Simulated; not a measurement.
# RuS2, PBE: a self-consistent calculation at fixed positions

Program: an electronic-structure code (development build), plane waves with its own PAW datasets. The cell is a known structure type with other elements put in, at an estimated volume. It was generated, and needn't be a real material.

## Input

Lengths are in Å, energies in eV and positions fractional. Keys for the starting density, mixing and convergence are left out.

```yaml
crystal:
  lattice:
    - [-3.211406, 0.0, 0.0]
    - [1.605703, 0.0, 11.424851]
    - [1.605703, 2.802118, 0.0]
  atoms:
    - { symbol: Ru, position: [0.0, 0.0, 0.0] }
    - { symbol: S, position: [0.26563, 0.86326, 0.668] }
    - { symbol: S, position: [0.40237, 0.13674, 0.668] }
kpoints:
  mp_grid: { grid: [6, 2, 6], shift: [0.0, 0.0, 0.0] }
magnetization:
  spin_polarized: false
scf:
  occupations: { method: fermi_dirac }
  lower_state_search: "off"
hamiltonian:
  pseudopotentials: { kind: paw }
  xc: pbe
basis:
  ecutwfc: 420
```

## Result

- Free energy: -7683.0102 eV per cell, -2561.0034 eV per atom (its zero depends on the PAW datasets)
- Energy extrapolated to zero smearing: -7682.9382 eV per cell
- Valence electrons: 28
- k-points at the start of the run: 26
- Spin: not polarised

Electrons near each atom are the smooth valence density's integral over a sphere (radii in Å: Ru 1.40, S 1.32). The spheres may overlap, only waves up to 11 Å⁻¹ are summed, and the values aren't ionic charges.

| Atom | Electrons |
|---|---|
| Ru 1 | 15.22 |
| S 2 | 5.29 |
| S 3 | 5.29 |

Long-wave Fourier components of the smooth valence density, as its integral over the cell times exp(-iG·r), in electrons:

| h k l | d, Å | Re | Im |
|---|---|---|---|
| 0 1 0 | 11.425 | 22.7 | 0.00 |
| 0 2 0 | 5.712 | 12.3 | 0.00 |
| 0 3 0 | 3.808 | 5.57 | 0.00 |
| 0 4 0 | 2.856 | 4.72 | 0.00 |
| 0 0 1 | 2.802 | 6.77 | 3.96 |
| 1 0 0 | 2.766 | 6.86 | -3.48 |
| 1 0 -1 | 2.766 | 6.86 | 3.48 |
| 1 -1 0 | 2.766 | 6.86 | -3.48 |
| 1 -1 -1 | 2.766 | 6.86 | 3.48 |
| 0 1 1 | 2.721 | 7.35 | 2.43 |
| 0 1 -1 | 2.721 | 7.35 | -2.43 |
| 1 1 0 | 2.617 | 7.80 | -0.94 |
| 1 1 -1 | 2.617 | 7.80 | 0.94 |
| 1 -2 0 | 2.617 | 7.80 | -0.94 |

This state isn't known to be the ground state.
